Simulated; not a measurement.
# VF2, r2SCAN: a self-consistent calculation at fixed positions

Program: an electronic-structure code (development build), plane waves with its own PAW datasets. The system is an isolated atom, molecule or cluster in a periodic box.

## Input

Lengths are in Å, energies in eV and positions fractional. Keys for the starting density, mixing and convergence are left out.

```yaml
crystal:
  lattice:
    - [13.80328, 0.0, 0.0]
    - [0.0, 11.829225, 0.0]
    - [0.0, 0.0, 12.024189]
  atoms:
    - { symbol: V, position: [0.500146718, 0.498991414, 0.500612535] }
    - { symbol: F, position: [0.629547924, 0.567727093, 0.574736105] }
    - { symbol: F, position: [0.370452076, 0.432272907, 0.425263895] }
kpoints:
  mp_grid: { grid: [1, 1, 1], shift: [0.0, 0.0, 0.0] }
magnetization:
  spin_polarized: false
scf:
  occupations: { method: fermi_dirac, width: 0.0399 }
  lower_state_search: "off"
hamiltonian:
  pseudopotentials: { kind: paw }
  xc: r2scan
basis:
  ecutwfc: 500
```

## Result

- Free energy: -4531.8263 eV per cell, -1510.6088 eV per atom (its zero depends on the PAW datasets)
- Energy extrapolated to zero smearing: -4531.7986 eV per cell
- Valence electrons: 27
- k-points at the start of the run: 1
- Spin: not polarised

Electrons near each atom are the smooth valence density's integral over a sphere (radii in Å: V 1.40, F 0.96). The spheres may overlap, only waves up to 11 Å⁻¹ are summed, and the values aren't ionic charges.

| Atom | Electrons |
|---|---|
| V 1 | 11.39 |
| F 2 | 6.61 |
| F 3 | 6.61 |

Long-wave Fourier components of the smooth valence density, as its integral over the cell times exp(-iG·r), in electrons:

| h k l | d, Å | Re | Im |
|---|---|---|---|
| 1 0 0 | 13.803 | -21.9 | 0.01 |
| 0 0 1 | 12.024 | -24.8 | 0.04 |
| 0 1 0 | 11.829 | -25.0 | -0.07 |
| 1 0 1 | 9.067 | 15.6 | -0.05 |
| 1 0 -1 | 9.067 | 25.0 | 0.03 |
| 1 1 0 | 8.982 | 16.2 | 0.06 |
| 1 -1 0 | 8.982 | 24.8 | -0.08 |
| 0 1 1 | 8.433 | 20.4 | 0.03 |
| 0 1 -1 | 8.433 | 25.7 | 0.12 |
| 1 1 1 | 7.196 | -9.23 | -0.02 |
| 1 1 -1 | 7.196 | -21.3 | -0.10 |
| 1 -1 1 | 7.196 | -20.4 | 0.12 |
| 1 -1 -1 | 7.196 | -25.2 | 0.04 |
| 2 0 0 | 6.902 | 10.3 | -0.02 |

This state isn't known to be the ground state.
